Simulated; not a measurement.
# Se4Al2Sc, r2SCAN: a self-consistent calculation at fixed positions

Program: an electronic-structure code (development build), plane waves with its own PAW datasets. The cell is a crystal's, with a point defect. It was generated, and needn't be a real material.

## Input

Lengths are in Å, energies in eV and positions fractional. Keys for the starting density, mixing and convergence are left out.

```yaml
crystal:
  lattice:
    - [0.115543, 5.802311, 0.031738]
    - [5.794415, 0.115543, 0.117044]
    - [2.846224, 2.929437, -5.243451]
  atoms:
    - { symbol: Se, position: [0.391996, 0.422965, 0.731678] }
    - { symbol: Al, position: [0.618968, 0.095044, 0.239324] }
    - { symbol: Se, position: [0.835816, 0.834605, 0.778433] }
    - { symbol: Se, position: [0.165264, 0.572917, 0.249392] }
    - { symbol: Se, position: [0.718189, 0.197648, 0.498923] }
    - { symbol: Al, position: [0.46003, 0.49043, 0.999042] }
    - { symbol: Sc, position: [0.982767, 0.969183, 0.991027] }
kpoints:
  mp_grid: { grid: [4, 4, 4], shift: [0.5, 0.0, 0.0] }
magnetization:
  spin_polarized: false
scf:
  occupations: { method: fermi_dirac }
  lower_state_search: "off"
hamiltonian:
  pseudopotentials: { kind: paw }
  xc: r2scan
total_charge: -1
basis:
  ecutwfc: 500
```

## Result

- Free energy: -25126.2577 eV per cell, -3589.4654 eV per atom (its zero depends on the PAW datasets)
- Energy extrapolated to zero smearing: -25126.2243 eV per cell
- Valence electrons: 82
- k-points at the start of the run: 32
- Spin: not polarised

Electrons near each atom are the smooth valence density's integral over a sphere (radii in Å: Se 1.40, Al 1.40, Sc 1.40). The spheres may overlap, only waves up to 11 Å⁻¹ are summed, and the values aren't ionic charges.

| Atom | Electrons |
|---|---|
| Se 1 | 15.26 |
| Al 2 | 2.34 |
| Se 3 | 15.33 |
| Se 4 | 15.40 |
| Se 5 | 15.15 |
| Al 6 | 3.02 |
| Sc 7 | 9.79 |

Long-wave Fourier components of the smooth valence density, as its integral over the cell times exp(-iG·r), in electrons:

| h k l | d, Å | Re | Im |
|---|---|---|---|
| 0 0 1 | 5.314 | -2.19 | 12.1 |
| 0 1 0 | 5.171 | -5.00 | -0.75 |
| 1 0 0 | 5.112 | 6.36 | 6.43 |
| 1 0 1 | 5.069 | -1.57 | -18.8 |
| 0 1 1 | 4.999 | 4.73 | 23.4 |
| 1 1 1 | 4.180 | -13.0 | -2.41 |
| 1 -1 0 | 4.018 | 9.54 | 10.9 |
| 1 1 0 | 3.345 | 15.3 | 41.9 |
| 1 -1 1 | 3.238 | 23.8 | 31.0 |
| 1 1 2 | 3.229 | 17.1 | -25.9 |
| 1 -1 -1 | 3.173 | 14.4 | -34.8 |
| 0 1 -1 | 3.077 | 4.36 | 8.28 |
| 1 0 -1 | 3.037 | 21.3 | 0.16 |
| 1 0 2 | 3.010 | -3.66 | 22.9 |

This state isn't known to be the ground state.
